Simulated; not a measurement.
# Ni4C4O12, PBE +U: a self-consistent calculation at fixed positions

Program: an electronic-structure code (development build), plane waves with its own PAW datasets. The cell is a known structure type with other elements put in, at an estimated volume. It was generated, and needn't be a real material.

## Input

Lengths are in Å, energies in eV and positions fractional. Keys for the starting density, mixing and convergence are left out.

```yaml
crystal:
  lattice:
    - [4.47919548, 7.7581838, 0.0]
    - [-2.23959774, 3.8790919, 0.0]
    - [0.0, -2.58606127, 4.8391649]
  atoms:
    - { symbol: Ni, position: [0.0, 0.0, 0.0] }
    - { symbol: Ni, position: [0.5, 0.0, 0.0] }
    - { symbol: Ni, position: [0.25, 0.5, 0.5] }
    - { symbol: Ni, position: [0.75, 0.5, 0.5] }
    - { symbol: C, position: [0.125, 0.25, 0.75] }
    - { symbol: C, position: [0.625, 0.25, 0.75] }
    - { symbol: C, position: [0.375, 0.75, 0.25] }
    - { symbol: C, position: [0.875, 0.75, 0.25] }
    - { symbol: O, position: [0.2638, 0.9724, 0.75] }
    - { symbol: O, position: [0.7638, 0.9724, 0.75] }
    - { symbol: O, position: [0.125, 0.5276, 0.75] }
    - { symbol: O, position: [0.625, 0.5276, 0.75] }
    - { symbol: O, position: [0.4862, 0.25, 0.75] }
    - { symbol: O, position: [0.9862, 0.25, 0.75] }
    - { symbol: O, position: [0.2362, 0.0276, 0.25] }
    - { symbol: O, position: [0.7362, 0.0276, 0.25] }
    - { symbol: O, position: [0.375, 0.4724, 0.25] }
    - { symbol: O, position: [0.875, 0.4724, 0.25] }
    - { symbol: O, position: [0.0138, 0.75, 0.25] }
    - { symbol: O, position: [0.5138, 0.75, 0.25] }
kpoints:
  mp_grid: { grid: [3, 5, 4], shift: [0.0, 0.5, 0.0] }
magnetization:
  spin_polarized: true
scf:
  occupations: { method: fermi_dirac }
hamiltonian:
  pseudopotentials: { kind: paw }
  xc: pbe
  hubbard:
    projectors: all-electron-ortho-atomic
    sites: [{ species: Ni, l: d, u_eff: 2.46 }]
total_charge: 2
basis:
  ecutwfc: 420
```

## Result

- Free energy: -31179.2570 eV per cell, -1558.9628 eV per atom (its zero depends on the PAW datasets)
- Energy extrapolated to zero smearing: -31179.1955 eV per cell
- Valence electrons: 158
- k-points at the start of the run: 31
- Spin: collinear
- Total spin moment of the cell: about 6.0 μB

Electrons near each atom are the smooth valence density's integral over a sphere (radii in Å: Ni 1.38, C 1.06, O 0.95). The spheres may overlap, only waves up to 11 Å⁻¹ are summed, and the values aren't ionic charges. The spin moments are the program's own, from other spheres that don't overlap.

| Atom | Electrons | Spin moment, μB |
|---|---|---|
| Ni 1 | 17.59 | 1.48 |
| Ni 2 | 17.59 | 1.48 |
| Ni 3 | 17.59 | 1.48 |
| Ni 4 | 17.59 | 1.48 |
| C 5 | 6.48 | 0.01 |
| C 6 | 6.48 | 0.01 |
| C 7 | 6.48 | 0.01 |
| C 8 | 6.48 | 0.01 |
| O 9 | 6.01 | 0.00 |
| O 10 | 6.01 | 0.00 |
| O 11 | 6.01 | 0.00 |
| O 12 | 6.01 | 0.00 |
| O 13 | 6.01 | 0.00 |
| O 14 | 6.01 | 0.00 |
| O 15 | 6.01 | 0.00 |
| O 16 | 6.01 | 0.00 |
| O 17 | 6.01 | 0.00 |
| O 18 | 6.01 | 0.00 |
| O 19 | 6.01 | 0.00 |
| O 20 | 6.01 | 0.00 |

Long-wave Fourier components of the smooth valence density, as its integral over the cell times exp(-iG·r), in electrons:

| h k l | d, Å | Re | Im |
|---|---|---|---|
| 2 0 -1 | 3.421 | 35.1 | 0.00 |
| 2 1 0 | 3.421 | 35.1 | 0.00 |
| 0 1 -1 | 3.421 | 35.1 | 0.00 |
| 2 0 1 | 2.650 | 67.8 | 0.00 |
| 0 1 1 | 2.650 | 67.8 | 0.00 |
| 2 1 -2 | 2.650 | 67.8 | 0.00 |
| 0 0 2 | 2.420 | -3.41 | 0.00 |
| 4 1 -1 | 2.240 | 33.0 | 0.00 |
| 2 -1 0 | 2.240 | 33.0 | 0.00 |
| 2 2 -1 | 2.240 | 33.0 | 0.00 |
| 4 1 -2 | 2.033 | -28.6 | 0.00 |
| 2 -1 -1 | 2.033 | 28.6 | 0.00 |
| 2 -1 1 | 2.033 | -28.6 | 0.00 |
| 4 1 0 | 2.033 | 28.6 | 0.00 |

This state isn't known to be the ground state.
